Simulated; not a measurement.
# Pr3Sn3Mg3, r2SCAN: a self-consistent calculation at fixed positions

Program: an electronic-structure code (development build), plane waves with its own PAW datasets. The cell is a known structure type with other elements put in, then strained and with its atoms displaced. It was generated, and needn't be a real material.

## Input

Lengths are in Å, energies in eV and positions fractional. Keys for the starting density, mixing and convergence are left out.

```yaml
crystal:
  lattice:
    - [3.820099, 6.583232, 0.085371]
    - [-3.964389, 6.666538, 0.079644]
    - [0.00347, 0.057718, 4.719135]
  atoms:
    - { symbol: Pr, position: [0.403189, 0.591387, 0.001172] }
    - { symbol: Pr, position: [0.573183, 0.991181, 0.009746] }
    - { symbol: Pr, position: [0.995482, 0.417989, 0.031709] }
    - { symbol: Sn, position: [0.984222, 0.00279, 0.006579] }
    - { symbol: Sn, position: [0.329252, 0.349884, 0.500922] }
    - { symbol: Sn, position: [0.655823, 0.676041, 0.522476] }
    - { symbol: Mg, position: [0.760803, 0.228312, 0.478575] }
    - { symbol: Mg, position: [0.251415, 0.996231, 0.487329] }
    - { symbol: Mg, position: [0.999277, 0.771158, 0.513802] }
kpoints:
  mp_grid: { grid: [3, 3, 4], shift: [0.5, 0.5, 0.0] }
magnetization:
  spin_polarized: false
scf:
  occupations: { method: methfessel_paxton, width: 0.078 }
hamiltonian:
  pseudopotentials: { kind: paw }
  xc: r2scan
basis:
  ecutwfc: 500
```

## Result

- Free energy: -44741.3810 eV per cell, -4971.2646 eV per atom (its zero depends on the PAW datasets)
- Energy extrapolated to zero smearing: -44741.3787 eV per cell
- Valence electrons: 111
- k-points at the start of the run: 19
- Spin: not polarised

Electrons near each atom are the smooth valence density's integral over a sphere (radii in Å: Pr 1.40, Sn 1.40, Mg 1.40). The spheres may overlap, only waves up to 11 Å⁻¹ are summed, and the values aren't ionic charges.

| Atom | Electrons |
|---|---|
| Pr 1 | 10.39 |
| Pr 2 | 10.39 |
| Pr 3 | 10.37 |
| Sn 4 | 12.40 |
| Sn 5 | 12.40 |
| Sn 6 | 12.41 |
| Mg 7 | 8.92 |
| Mg 8 | 8.92 |
| Mg 9 | 8.93 |

Long-wave Fourier components of the smooth valence density, as its integral over the cell times exp(-iG·r), in electrons:

| h k l | d, Å | Re | Im |
|---|---|---|---|
| 0 1 0 | 6.774 | 3.47 | 2.21 |
| 1 0 0 | 6.648 | 1.44 | -0.43 |
| 1 1 0 | 6.622 | 2.98 | 1.00 |
| 0 0 1 | 4.718 | -9.73 | -2.35 |
| 0 1 1 | 3.892 | 1.38 | -1.15 |
| 1 -1 0 | 3.892 | 12.5 | 4.07 |
| 1 1 1 | 3.888 | 3.79 | -1.11 |
| 1 2 0 | 3.876 | 14.2 | -2.05 |
| 1 0 1 | 3.873 | 5.84 | -0.80 |
| 0 1 -1 | 3.852 | 8.58 | 0.60 |
| 1 0 -1 | 3.822 | 6.65 | 2.39 |
| 2 1 0 | 3.805 | 15.2 | 3.34 |
| 1 1 -1 | 3.799 | 4.98 | -0.20 |
| 0 2 0 | 3.387 | 6.26 | 1.72 |

This state isn't known to be the ground state.
